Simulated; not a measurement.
# Ni2Na2F6, PBE: a self-consistent calculation at fixed positions

Program: an electronic-structure code (development build), plane waves with its own PAW datasets. The cell is strained, with displaced atoms. It was generated, and needn't be a real material.

## Input

Lengths are in Å, energies in eV and positions fractional. Keys for the starting density, mixing and convergence are left out.

```yaml
crystal:
  lattice:
    - [3.056288, -0.004646, -0.031371]
    - [1.535854, -5.088046, -0.048703]
    - [0.076568, -0.048566, -7.531652]
  atoms:
    - { symbol: Ni, position: [0.998397, 0.004078, 0.998123] }
    - { symbol: Ni, position: [0.999056, 0.001153, 0.498198] }
    - { symbol: Na, position: [0.260924, 0.494166, 0.749895] }
    - { symbol: Na, position: [0.754949, 0.510143, 0.247343] }
    - { symbol: F, position: [0.930036, 0.146303, 0.749866] }
    - { symbol: F, position: [0.079274, 0.855441, 0.249556] }
    - { symbol: F, position: [0.626736, 0.738043, 0.942133] }
    - { symbol: F, position: [0.38405, 0.251684, 0.445219] }
    - { symbol: F, position: [0.366752, 0.253523, 0.057265] }
    - { symbol: F, position: [0.620369, 0.743785, 0.555285] }
kpoints:
  mp_grid: { grid: [6, 4, 3], shift: [0.5, 0.0, 0.5] }
magnetization:
  spin_polarized: false
scf:
  occupations: { method: gaussian, width: 0.1104 }
  lower_state_search: "off"
hamiltonian:
  pseudopotentials: { kind: paw }
  xc: pbe
basis:
  ecutwfc: 420
```

## Result

- Free energy: -19505.0706 eV per cell, -1950.5071 eV per atom (its zero depends on the PAW datasets)
- Energy extrapolated to zero smearing: -19505.0199 eV per cell
- Valence electrons: 96
- k-points at the start of the run: 36
- Spin: not polarised

Electrons near each atom are the smooth valence density's integral over a sphere (radii in Å: Ni 1.38, Na 1.40, F 0.96). The spheres may overlap, only waves up to 11 Å⁻¹ are summed, and the values aren't ionic charges.

| Atom | Electrons |
|---|---|
| Ni 1 | 17.56 |
| Ni 2 | 17.60 |
| Na 3 | 8.30 |
| Na 4 | 8.30 |
| F 5 | 6.70 |
| F 6 | 6.71 |
| F 7 | 6.69 |
| F 8 | 6.69 |
| F 9 | 6.69 |
| F 10 | 6.69 |

Long-wave Fourier components of the smooth valence density, as the integral over the cell of the density times exp(-iG·r), in electrons:

| h k l | d, Å | Re | Im |
|---|---|---|---|
| 0 0 1 | 7.530 | 0.08 | 0.06 |
| 0 1 0 | 5.085 | 23.2 | -0.36 |
| 0 1 1 | 4.240 | 1.62 | -0.51 |
| 0 1 -1 | 4.189 | -2.41 | -0.02 |
| 0 0 2 | 3.765 | 21.2 | 0.39 |
| 0 1 2 | 3.045 | 32.8 | 0.09 |
| 0 1 -2 | 3.007 | 33.1 | -1.38 |
| 1 1 0 | 2.929 | 21.3 | -0.90 |
| 1 0 0 | 2.924 | 20.6 | -0.09 |
| 1 1 1 | 2.751 | -3.33 | 0.16 |
| 1 0 1 | 2.741 | 3.59 | -0.63 |
| 1 0 -1 | 2.712 | -2.47 | 0.47 |
| 1 1 -1 | 2.708 | 2.68 | -1.36 |
| 0 2 0 | 2.543 | 14.8 | -1.93 |

This state isn't known to be the ground state. Spin polarisation was switched off, and a magnetic state may lie much lower.
